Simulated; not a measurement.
# Na2Ge6As6, revPBE: a self-consistent calculation at fixed positions

Program: an electronic-structure code (development build), plane waves with its own PAW datasets. The cell is a known structure type with other elements put in, at an estimated volume. It was generated, and needn't be a real material.

## Input

Lengths are in Å, energies in eV and positions fractional. Keys for the starting density, mixing and convergence are left out.

```yaml
crystal:
  lattice:
    - [3.736382, 0.0, 0.0]
    - [0.0, 8.658897, 0.0]
    - [0.0, 0.0, 10.641828]
  atoms:
    - { symbol: Na, position: [0.0, 0.37, 0.0012] }
    - { symbol: Na, position: [0.0, 0.63, 0.5012] }
    - { symbol: Ge, position: [0.5, 0.18517, 0.41319] }
    - { symbol: Ge, position: [0.5, 0.81483, 0.91319] }
    - { symbol: Ge, position: [0.0, 0.70575, 0.22415] }
    - { symbol: Ge, position: [0.0, 0.29425, 0.72415] }
    - { symbol: Ge, position: [0.0, 0.00306, 0.14629] }
    - { symbol: Ge, position: [0.0, 0.99694, 0.64629] }
    - { symbol: As, position: [0.0, 0.2346, 0.277] }
    - { symbol: As, position: [0.0, 0.7654, 0.777] }
    - { symbol: As, position: [0.5, 0.0677, 0.0064] }
    - { symbol: As, position: [0.5, 0.9323, 0.5064] }
    - { symbol: As, position: [0.5, 0.6288, 0.0782] }
    - { symbol: As, position: [0.5, 0.3712, 0.5782] }
kpoints:
  mp_grid: { grid: [5, 2, 2], shift: [0.5, 0.5, 0.5] }
magnetization:
  spin_polarized: false
scf:
  occupations: { method: fermi_dirac, width: 0.0311 }
  lower_state_search: "off"
hamiltonian:
  pseudopotentials: { kind: paw }
  xc: revpbe
basis:
  ecutwfc: 420
```

## Result

- Free energy: -57935.2035 eV per cell, -4138.2288 eV per atom (its zero depends on the PAW datasets)
- Energy extrapolated to zero smearing: -57935.2035 eV per cell
- Valence electrons: 192
- k-points at the start of the run: 3
- Spin: not polarised

Electrons near each atom are the smooth valence density's integral over a sphere (radii in Å: Na 1.40, Ge 1.40, As 1.40). The spheres may overlap, only waves up to 11 Å⁻¹ are summed, and the values aren't ionic charges.

| Atom | Electrons |
|---|---|
| Na 1 | 8.22 |
| Na 2 | 8.22 |
| Ge 3 | 13.21 |
| Ge 4 | 13.21 |
| Ge 5 | 12.80 |
| Ge 6 | 12.80 |
| Ge 7 | 13.02 |
| Ge 8 | 13.02 |
| As 9 | 14.17 |
| As 10 | 14.17 |
| As 11 | 14.19 |
| As 12 | 14.19 |
| As 13 | 14.20 |
| As 14 | 14.20 |

Long-wave Fourier components of the smooth valence density, as its integral over the cell times exp(-iG·r), in electrons:

| h k l | d, Å | Re | Im |
|---|---|---|---|
| 0 1 0 | 8.659 | 27.0 | 0.00 |
| 0 1 1 | 6.716 | -6.22 | 22.5 |
| 0 1 -1 | 6.716 | 6.22 | 22.5 |
| 0 0 2 | 5.321 | 13.3 | -25.0 |
| 0 1 2 | 4.533 | 4.49 | 1.21 |
| 0 1 -2 | 4.533 | 4.49 | -1.21 |
| 0 2 0 | 4.329 | -22.1 | 0.00 |
| 0 2 1 | 4.010 | -36.7 | -11.7 |
| 0 2 -1 | 4.010 | 36.7 | -11.7 |
| 1 0 0 | 3.736 | 13.2 | 0.00 |
| 1 1 0 | 3.431 | -5.42 | 0.00 |
| 1 -1 0 | 3.431 | -5.42 | 0.00 |
| 0 2 2 | 3.358 | 37.3 | -34.1 |
| 0 2 -2 | 3.358 | 37.3 | 34.1 |

This state isn't known to be the ground state.
